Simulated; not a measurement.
# Cm2O4, r2SCAN: a self-consistent calculation at fixed positions

Program: an electronic-structure code (development build), plane waves with its own PAW datasets. The cell is a known structure type with other elements put in, at an estimated volume. It was generated, and needn't be a real material.

## Input

Lengths are in Å, energies in eV and positions fractional. Keys for the starting density, mixing and convergence are left out.

```yaml
crystal:
  lattice:
    - [2.73106893, 2.73106893, 0.0]
    - [-2.73106893, 2.73106893, 0.0]
    - [0.0, 0.0, 5.46213786]
  atoms:
    - { symbol: Cm, position: [0.0, 0.0, 0.0], spin: 7.0 }
    - { symbol: Cm, position: [0.5, 0.5, 0.5], spin: 7.0 }
    - { symbol: O, position: [0.5, 0.0, 0.25] }
    - { symbol: O, position: [0.0, 0.5, 0.75] }
    - { symbol: O, position: [0.5, 0.0, 0.75] }
    - { symbol: O, position: [0.0, 0.5, 0.25] }
kpoints:
  mp_grid: { grid: [5, 5, 4], shift: [0.5, 0.5, 0.0] }
magnetization:
  spin_polarized: true
scf:
  occupations: { method: gaussian, width: 0.0352 }
hamiltonian:
  pseudopotentials: { kind: paw }
  xc: r2scan
basis:
  ecutwfc: 500
```

## Result

- Free energy: -34680.8461 eV per cell, -5780.1410 eV per atom (its zero depends on the PAW datasets)
- Energy extrapolated to zero smearing: -34680.8442 eV per cell
- Valence electrons: 60
- k-points at the start of the run: 18
- Spin: collinear
- Total spin moment of the cell: about 12.0 μB

Electrons near each atom are the smooth valence density's integral over a sphere (radii in Å: Cm 1.40, O 0.95). The spheres may overlap, only waves up to 11 Å⁻¹ are summed, and the values aren't ionic charges. The spin moments are the program's own, from other spheres that don't overlap.

| Atom | Electrons | Spin moment, μB |
|---|---|---|
| Cm 1 | 15.35 | 5.98 |
| Cm 2 | 15.35 | 5.98 |
| O 3 | 5.69 | -0.21 |
| O 4 | 5.69 | -0.21 |
| O 5 | 5.69 | -0.21 |
| O 6 | 5.69 | -0.21 |

Long-wave Fourier components of the smooth valence density, as its integral over the cell times exp(-iG·r), in electrons:

| h k l | d, Å | Re | Im |
|---|---|---|---|
| 0 1 1 | 3.154 | 20.0 | 0.00 |
| 0 1 -1 | 3.154 | 20.0 | 0.00 |
| 1 0 1 | 3.154 | 20.0 | 0.00 |
| 1 0 -1 | 3.154 | 20.0 | 0.00 |
| 0 0 2 | 2.731 | 0.17 | 0.00 |
| 1 1 0 | 2.731 | 0.16 | 0.00 |
| 1 -1 0 | 2.731 | 0.16 | 0.00 |
| 0 2 0 | 1.931 | 21.6 | 0.00 |
| 1 1 2 | 1.931 | 21.6 | 0.00 |
| 1 1 -2 | 1.931 | 21.6 | 0.00 |
| 1 -1 2 | 1.931 | 21.6 | 0.00 |
| 1 -1 -2 | 1.931 | 21.6 | 0.00 |
| 2 0 0 | 1.931 | 21.6 | 0.00 |
| 0 1 3 | 1.647 | 7.02 | 0.00 |

This state isn't known to be the ground state. An open f shell has many self-consistent states, and a run often ends in a higher one.
